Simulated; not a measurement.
# Co2N4C2, r2SCAN: a self-consistent calculation at fixed positions

Program: an electronic-structure code (development build), plane waves with its own PAW datasets. The cell is a known structure type with other elements put in, at an estimated volume. It was generated, and needn't be a real material.

## Input

Lengths are in Å, energies in eV and positions fractional. Keys for the starting density, mixing and convergence are left out.

```yaml
crystal:
  lattice:
    - [3.125053, 0.0, 0.0]
    - [-1.562526, 2.706377, 0.0]
    - [0.0, 0.0, 9.188941]
  atoms:
    - { symbol: Co, position: [0.0, 0.0, 0.5] }
    - { symbol: Co, position: [0.0, 0.0, 0.0] }
    - { symbol: "N", position: [0.6667, 0.3333, 0.383] }
    - { symbol: "N", position: [0.3334, 0.6667, 0.883] }
    - { symbol: "N", position: [0.6667, 0.3333, 0.117] }
    - { symbol: "N", position: [0.3333, 0.6666, 0.617] }
    - { symbol: C, position: [0.6667, 0.3333, 0.25] }
    - { symbol: C, position: [0.3334, 0.6667, 0.75] }
kpoints:
  mp_grid: { grid: [7, 7, 2], shift: [0.0, 0.0, 0.5] }
magnetization:
  spin_polarized: false
scf:
  occupations: { method: gaussian, width: 0.0715 }
  lower_state_search: "off"
hamiltonian:
  pseudopotentials: { kind: paw }
  xc: r2scan
basis:
  ecutwfc: 500
```

## Result

- Free energy: -12303.5843 eV per cell, -1537.9480 eV per atom (its zero depends on the PAW datasets)
- Energy extrapolated to zero smearing: -12303.5749 eV per cell
- Valence electrons: 62
- k-points at the start of the run: 49
- Spin: not polarised

Electrons near each atom are the smooth valence density's integral over a sphere (radii in Å: Co 1.39, N 1.02, C 1.06). The spheres may overlap, only waves up to 11 Å⁻¹ are summed, and the values aren't ionic charges.

| Atom | Electrons |
|---|---|
| Co 1 | 16.85 |
| Co 2 | 16.85 |
| N 3 | 5.40 |
| N 4 | 5.40 |
| N 5 | 5.40 |
| N 6 | 5.40 |
| C 7 | 5.26 |
| C 8 | 5.26 |

Long-wave Fourier components of the smooth valence density, as the integral over the cell of the density times exp(-iG·r), in electrons:

| h k l | d, Å | Re | Im |
|---|---|---|---|
| 0 0 2 | 4.595 | 25.1 | 0.00 |
| 0 1 0 | 2.706 | 15.6 | 0.00 |
| 1 0 0 | 2.706 | 15.6 | 0.00 |
| 1 -1 0 | 2.706 | 15.6 | 0.00 |
| 0 1 1 | 2.596 | -10.1 | 0.00 |
| 0 1 -1 | 2.596 | 10.1 | 0.00 |
| 1 0 1 | 2.596 | 10.1 | 0.00 |
| 1 0 -1 | 2.596 | -10.1 | 0.00 |
| 1 -1 1 | 2.596 | -10.1 | 0.00 |
| 1 -1 -1 | 2.596 | 10.1 | 0.00 |
| 0 1 2 | 2.332 | 22.7 | 0.00 |
| 0 1 -2 | 2.332 | 22.7 | 0.00 |
| 1 0 2 | 2.332 | 22.7 | 0.00 |
| 1 0 -2 | 2.332 | 22.7 | 0.00 |

This state isn't known to be the ground state. Spin polarisation was switched off, and a magnetic state may lie much lower.
